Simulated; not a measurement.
# PbS, PBE: a self-consistent calculation at fixed positions

Program: an electronic-structure code (development build), plane waves with its own PAW datasets. The system is an isolated atom, molecule or cluster in a periodic box.

## Input

Lengths are in Å, energies in eV and positions fractional. Keys for the starting density, mixing and convergence are left out.

```yaml
crystal:
  lattice:
    - [11.10113, 0.0, 0.0]
    - [0.0, 13.75468, 0.0]
    - [0.0, 0.0, 13.424241]
  atoms:
    - { symbol: Pb, position: [0.58981, 0.323933, 0.128781] }
    - { symbol: S, position: [0.573027, 0.464619, 0.970812] }
kpoints:
  mp_grid: { grid: [1, 1, 1], shift: [0.0, 0.0, 0.0] }
magnetization:
  spin_polarized: false
scf:
  occupations: { method: cold, width: 0.083 }
  lower_state_search: "off"
hamiltonian:
  pseudopotentials: { kind: paw }
  xc: pbe
basis:
  ecutwfc: 420
```

## Result

- Free energy: -12806.0497 eV per cell, -6403.0248 eV per atom (its zero depends on the PAW datasets)
- Energy extrapolated to zero smearing: -12806.0497 eV per cell
- Valence electrons: 20
- k-points at the start of the run: 1
- Spin: not polarised

Electrons near each atom are the smooth valence density's integral over a sphere (radii in Å: Pb 1.40, S 1.32). The spheres may overlap, only waves up to 11 Å⁻¹ are summed, and the values aren't ionic charges.

| Atom | Electrons |
|---|---|
| Pb 1 | 11.78 |
| S 2 | 4.90 |

Long-wave Fourier components of the smooth valence density, as its integral over the cell times exp(-iG·r), in electrons:

| h k l | d, Å | Re | Im |
|---|---|---|---|
| 0 1 0 | 13.755 | -11.9 | -13.1 |
| 0 0 1 | 13.424 | 15.1 | -8.35 |
| 1 0 0 | 11.101 | -16.2 | 9.54 |
| 0 1 1 | 9.607 | -17.5 | -6.01 |
| 0 1 -1 | 9.607 | -1.68 | -12.2 |
| 1 1 0 | 8.639 | 16.2 | 5.10 |
| 1 -1 0 | 8.639 | 3.20 | -16.0 |
| 1 0 1 | 8.555 | -7.94 | 13.8 |
| 1 0 -1 | 8.555 | -16.6 | 0.39 |
| 1 1 1 | 7.264 | 17.1 | -3.48 |
| 1 1 -1 | 7.264 | 7.66 | 9.53 |
| 1 -1 1 | 7.264 | -4.66 | -10.1 |
| 1 -1 -1 | 7.264 | 11.4 | -13.3 |
| 0 2 0 | 6.877 | -2.26 | 11.9 |

This state isn't known to be the ground state.
